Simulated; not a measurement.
# W2Li2O8Ni, PBE: a self-consistent calculation at fixed positions

Program: an electronic-structure code (development build), plane waves with its own PAW datasets. The cell is strained, with displaced atoms. It was generated, and needn't be a real material.

## Input

Lengths are in Å, energies in eV and positions fractional. Keys for the starting density, mixing and convergence are left out.

```yaml
crystal:
  lattice:
    - [4.874473, -0.003362, 0.021119]
    - [-2.394818, 5.009373, -0.019624]
    - [0.171642, 2.154167, 5.383097]
  atoms:
    - { symbol: W, position: [0.276146, 0.535647, 0.645651] }
    - { symbol: W, position: [0.696807, 0.456032, 0.323208] }
    - { symbol: Li, position: [0.037226, 0.100839, 0.274252] }
    - { symbol: Li, position: [0.968629, 0.922903, 0.746569] }
    - { symbol: O, position: [0.98393, 0.208909, 0.930843] }
    - { symbol: O, position: [0.027734, 0.725468, 0.065385] }
    - { symbol: O, position: [0.4929, 0.696787, 0.841823] }
    - { symbol: O, position: [0.469871, 0.219935, 0.178836] }
    - { symbol: O, position: [0.593902, 0.758875, 0.304902] }
    - { symbol: O, position: [0.484778, 0.272833, 0.651225] }
    - { symbol: O, position: [0.055145, 0.762535, 0.533558] }
    - { symbol: O, position: [0.93395, 0.249255, 0.464614] }
    - { symbol: Ni, position: [0.491275, 0.000181, 0.004116] }
kpoints:
  mp_grid: { grid: [4, 4, 4], shift: [0.5, 0.5, 0.5] }
magnetization:
  spin_polarized: false
scf:
  occupations: { method: fermi_dirac }
  lower_state_search: "off"
hamiltonian:
  pseudopotentials: { kind: paw }
  xc: pbe
basis:
  ecutwfc: 420
```

## Result

- Free energy: -31561.4217 eV per cell, -2427.8017 eV per atom (its zero depends on the PAW datasets)
- Energy extrapolated to zero smearing: -31561.3233 eV per cell
- Valence electrons: 100
- k-points at the start of the run: 32
- Spin: not polarised

Electrons near each atom are the smooth valence density's integral over a sphere (radii in Å: W 1.40, Li 1.40, O 0.95, Ni 1.38). The spheres may overlap, only waves up to 11 Å⁻¹ are summed, and the values aren't ionic charges.

| Atom | Electrons |
|---|---|
| W 1 | 13.10 |
| W 2 | 13.70 |
| Li 3 | 4.27 |
| Li 4 | 3.78 |
| O 5 | 5.67 |
| O 6 | 5.74 |
| O 7 | 5.75 |
| O 8 | 5.84 |
| O 9 | 5.77 |
| O 10 | 5.80 |
| O 11 | 5.67 |
| O 12 | 5.74 |
| Ni 13 | 17.76 |

Long-wave Fourier components of the smooth valence density, as its integral over the cell times exp(-iG·r), in electrons:

| h k l | d, Å | Re | Im |
|---|---|---|---|
| 0 0 1 | 5.386 | 3.85 | -2.51 |
| 0 1 0 | 4.653 | -0.24 | -0.93 |
| 0 1 1 | 4.422 | 20.7 | 0.32 |
| 1 -1 0 | 4.325 | -10.1 | -1.45 |
| 1 0 0 | 4.307 | -15.3 | -0.15 |
| 1 0 1 | 3.750 | 2.43 | 1.04 |
| 1 -1 -1 | 3.635 | 2.42 | -0.69 |
| 1 -1 1 | 3.159 | -26.0 | 0.43 |
| 1 0 -1 | 3.077 | -26.0 | -2.81 |
| 0 1 -1 | 3.013 | 23.4 | 3.12 |
| 0 1 2 | 2.828 | 15.8 | 1.03 |
| 1 1 1 | 2.728 | -27.2 | 1.83 |
| 0 0 2 | 2.693 | 8.04 | -1.79 |
| 1 -2 -1 | 2.691 | -24.3 | 2.71 |

This state isn't known to be the ground state.
